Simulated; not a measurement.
# O3PbTi, LDA with spin-orbit coupling: a self-consistent calculation at fixed positions

Program: an electronic-structure code (development build), plane waves with its own PAW datasets. The cell is strained, with displaced atoms. It was generated, and needn't be a real material.

## Input

Lengths are in Å, energies in eV and positions fractional. Keys for the starting density, mixing and convergence are left out.

```yaml
crystal:
  lattice:
    - [3.85435491, -0.00593257, 0.0033322]
    - [-0.00593257, 3.8682178, 0.01447139]
    - [0.00352928, 0.01532732, 4.06768754]
  atoms:
    - { symbol: O, position: [0.48946059, 0.98127547, 0.63444368] }
    - { symbol: O, position: [0.98800989, 0.48632058, 0.62500256] }
    - { symbol: O, position: [0.50295216, 0.50690726, 0.13412931] }
    - { symbol: Pb, position: [0.99867092, 0.01084811, 0.00428151] }
    - { symbol: Ti, position: [0.51003286, 0.51693753, 0.51927425], spin: 1, spin_axis: [0.00087, 0.00377, 0.99999] }
kpoints:
  mp_grid: { grid: [5, 5, 5], shift: [0.5, 0.5, 0.5] }
magnetization:
  noncollinear: true
  spin_orbit: true
scf:
  occupations: { method: gaussian, width: 0.0171 }
hamiltonian:
  pseudopotentials: { kind: paw_fr }
  xc: lda
basis:
  ecutwfc: 420
```

## Result

- Free energy: -15758.7781 eV per cell, -3151.7556 eV per atom (its zero depends on the PAW datasets)
- Energy extrapolated to zero smearing: -15758.7781 eV per cell
- Valence electrons: 44
- k-points at the start of the run: 125
- Spin: spinor wavefunctions, with every site's spin moment under 0.01 μB

Electrons near each atom are the smooth valence density's integral over a sphere (radii in Å: O 0.95, Pb 1.40, Ti 1.40). The spheres may overlap, only waves up to 11 Å⁻¹ are summed, and the values aren't ionic charges.

| Atom | Electrons |
|---|---|
| O 1 | 5.70 |
| O 2 | 5.70 |
| O 3 | 5.87 |
| Pb 4 | 11.93 |
| Ti 5 | 13.03 |

Long-wave Fourier components of the smooth valence density, as the integral over the cell of the density times exp(-iG·r), in electrons:

| h k l | d, Å | Re | Im |
|---|---|---|---|
| 0 0 1 | 4.068 | -2.84 | 4.43 |
| 0 1 0 | 3.868 | -4.33 | 0.68 |
| 1 0 0 | 3.854 | -4.32 | 0.77 |
| 0 1 1 | 2.814 | 11.0 | 1.18 |
| 1 0 1 | 2.800 | 10.7 | 1.61 |
| 1 0 -1 | 2.795 | 10.7 | -2.33 |
| 0 1 -1 | 2.793 | 11.1 | -3.44 |
| 1 -1 0 | 2.735 | 9.21 | 1.17 |
| 1 1 0 | 2.726 | 9.22 | -3.26 |
| 1 -1 -1 | 2.274 | 7.03 | 7.40 |
| 1 1 1 | 2.271 | 7.75 | -5.93 |
| 1 -1 1 | 2.265 | 6.74 | -7.24 |
| 1 1 -1 | 2.258 | 5.98 | 8.54 |
| 0 0 2 | 2.034 | 8.34 | -10.7 |

This state isn't known to be the ground state.
